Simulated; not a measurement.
# Ge4Te4, HSE06: a self-consistent calculation at fixed positions

Program: an electronic-structure code (development build), plane waves with its own PAW datasets. The cell is strained, with displaced atoms. It was generated, and needn't be a real material.

## Input

Lengths are in Å, energies in eV and positions fractional. Keys for the starting density, mixing and convergence are left out.

```yaml
crystal:
  lattice:
    - [7.540091, 0.060752, 0.034197]
    - [0.032358, 3.925443, 0.001997]
    - [0.026442, 0.002899, 5.632157]
  atoms:
    - { symbol: Ge, position: [0.094805, 0.262005, 0.838084] }
    - { symbol: Ge, position: [0.434468, 0.780166, 0.349405] }
    - { symbol: Ge, position: [0.592642, 0.24433, 0.649487] }
    - { symbol: Ge, position: [0.895229, 0.817637, 0.167096] }
    - { symbol: Te, position: [0.195558, 0.192055, 0.368069] }
    - { symbol: Te, position: [0.302292, 0.767453, 0.897776] }
    - { symbol: Te, position: [0.681551, 0.228016, 0.103247] }
    - { symbol: Te, position: [0.821067, 0.727147, 0.662952] }
kpoints:
  mp_grid: { grid: [2, 3, 2], shift: [0, 0, 0] }
magnetization:
  spin_polarized: false
scf:
  occupations: { method: methfessel_paxton, width: 0.0564 }
hamiltonian:
  pseudopotentials: { kind: paw }
  xc: hse06
basis:
  ecutwfc: 420
```

## Result

The hybrid ran on the mesh above. Its free energy and density were then corrected to a 3×5×3 mesh, by adding the change that a PBE run showed between the two meshes.

- Free energy: -45116.7497 eV per cell, -5639.5937 eV per atom (its zero depends on the PAW datasets)
- Valence electrons: 120
- k-points at the start of the run: 8
- Spin: not polarised

Electrons near each atom are the smooth valence density's integral over a sphere (radii in Å: Ge 1.40, Te 1.40). The spheres may overlap, only waves up to 11 Å⁻¹ are summed, and the values aren't ionic charges.

| Atom | Electrons |
|---|---|
| Ge 1 | 13.05 |
| Ge 2 | 13.01 |
| Ge 3 | 12.94 |
| Ge 4 | 13.08 |
| Te 5 | 14.29 |
| Te 6 | 14.33 |
| Te 7 | 14.40 |
| Te 8 | 14.28 |

Long-wave Fourier components of the smooth valence density, as the integral over the cell of the density times exp(-iG·r), in electrons:

| h k l | d, Å | Re | Im |
|---|---|---|---|
| 1 0 0 | 7.539 | -1.30 | 1.46 |
| 0 0 1 | 5.632 | 3.50 | 1.21 |
| 1 0 1 | 4.532 | 7.19 | 3.95 |
| 1 0 -1 | 4.492 | 10.2 | -2.47 |
| 0 1 0 | 3.925 | 11.3 | -0.42 |
| 2 0 0 | 3.769 | -13.2 | -1.57 |
| 1 1 0 | 3.505 | -0.85 | -1.78 |
| 1 -1 0 | 3.458 | 1.37 | -2.57 |
| 0 1 1 | 3.222 | 5.96 | -8.74 |
| 0 1 -1 | 3.219 | -4.64 | 10.1 |
| 2 0 1 | 3.146 | 4.16 | -1.61 |
| 2 0 -1 | 3.119 | -16.1 | 1.90 |
| 1 1 1 | 2.983 | 13.0 | 1.90 |
| 1 1 -1 | 2.969 | 15.1 | 7.69 |

This state isn't known to be the ground state.
